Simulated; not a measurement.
# Cu2Ag2Se, a composed functional: a self-consistent calculation at fixed positions

Program: an electronic-structure code (development build), plane waves with its own PAW datasets. The cell is a crystal's, with a point defect. It was generated, and needn't be a real material.

## Input

Lengths are in Å, energies in eV and positions fractional. Keys for the starting density, mixing and convergence are left out.

```yaml
crystal:
  lattice:
    - [4.116443, 0.004495, -0.005096]
    - [0.004456, 4.067358, 0.005208]
    - [-0.007834, 0.008074, 6.365113]
  atoms:
    - { symbol: Cu, position: [0.251639, 0.745139, 0.098191] }
    - { symbol: Cu, position: [0.748762, 0.235148, 0.893241] }
    - { symbol: Ag, position: [0.25552, 0.242866, 0.449968] }
    - { symbol: Ag, position: [0.752641, 0.760348, 0.548388] }
    - { symbol: Se, position: [0.22567, 0.25163, 0.878559] }
kpoints:
  mp_grid: { grid: [5, 5, 3], shift: [0.5, 0.0, 0.0] }
magnetization:
  spin_polarized: false
scf:
  occupations: { method: cold, width: 0.0178 }
  lower_state_search: "off"
hamiltonian:
  pseudopotentials: { kind: paw }
  xc: { exchange: r2scan, correlation: pbesol }
basis:
  ecutwfc: 500
```

## Result

- Free energy: -33978.3313 eV per cell, -6795.6663 eV per atom (its zero depends on the PAW datasets)
- Energy extrapolated to zero smearing: -33978.3312 eV per cell
- Valence electrons: 92
- k-points at the start of the run: 38
- Spin: not polarised

Electrons near each atom are the smooth valence density's integral over a sphere (radii in Å: Cu 1.40, Ag 1.40, Se 1.40). The spheres may overlap, only waves up to 11 Å⁻¹ are summed, and the values aren't ionic charges.

| Atom | Electrons |
|---|---|
| Cu 1 | 18.26 |
| Cu 2 | 19.14 |
| Ag 3 | 17.93 |
| Ag 4 | 17.90 |
| Se 5 | 15.75 |

Long-wave Fourier components of the smooth valence density, as its integral over the cell times exp(-iG·r), in electrons:

| h k l | d, Å | Re | Im |
|---|---|---|---|
| 0 0 1 | 6.365 | 6.09 | 10.5 |
| 1 0 0 | 4.116 | 1.39 | -12.7 |
| 0 1 0 | 4.067 | 2.55 | -12.6 |
| 1 0 -1 | 3.461 | 20.2 | -10.6 |
| 1 0 1 | 3.453 | -17.5 | -7.53 |
| 0 1 1 | 3.431 | 17.4 | -6.86 |
| 0 1 -1 | 3.423 | -19.0 | -9.18 |
| 0 0 2 | 3.183 | 30.3 | 12.0 |
| 1 1 0 | 2.896 | -6.51 | 1.08 |
| 1 -1 0 | 2.890 | 6.43 | 3.20 |
| 1 1 1 | 2.636 | 36.4 | -6.64 |
| 1 1 -1 | 2.636 | 36.5 | 5.62 |
| 1 -1 -1 | 2.635 | -34.5 | -3.22 |
| 1 -1 1 | 2.628 | -38.3 | 8.98 |

This state isn't known to be the ground state.
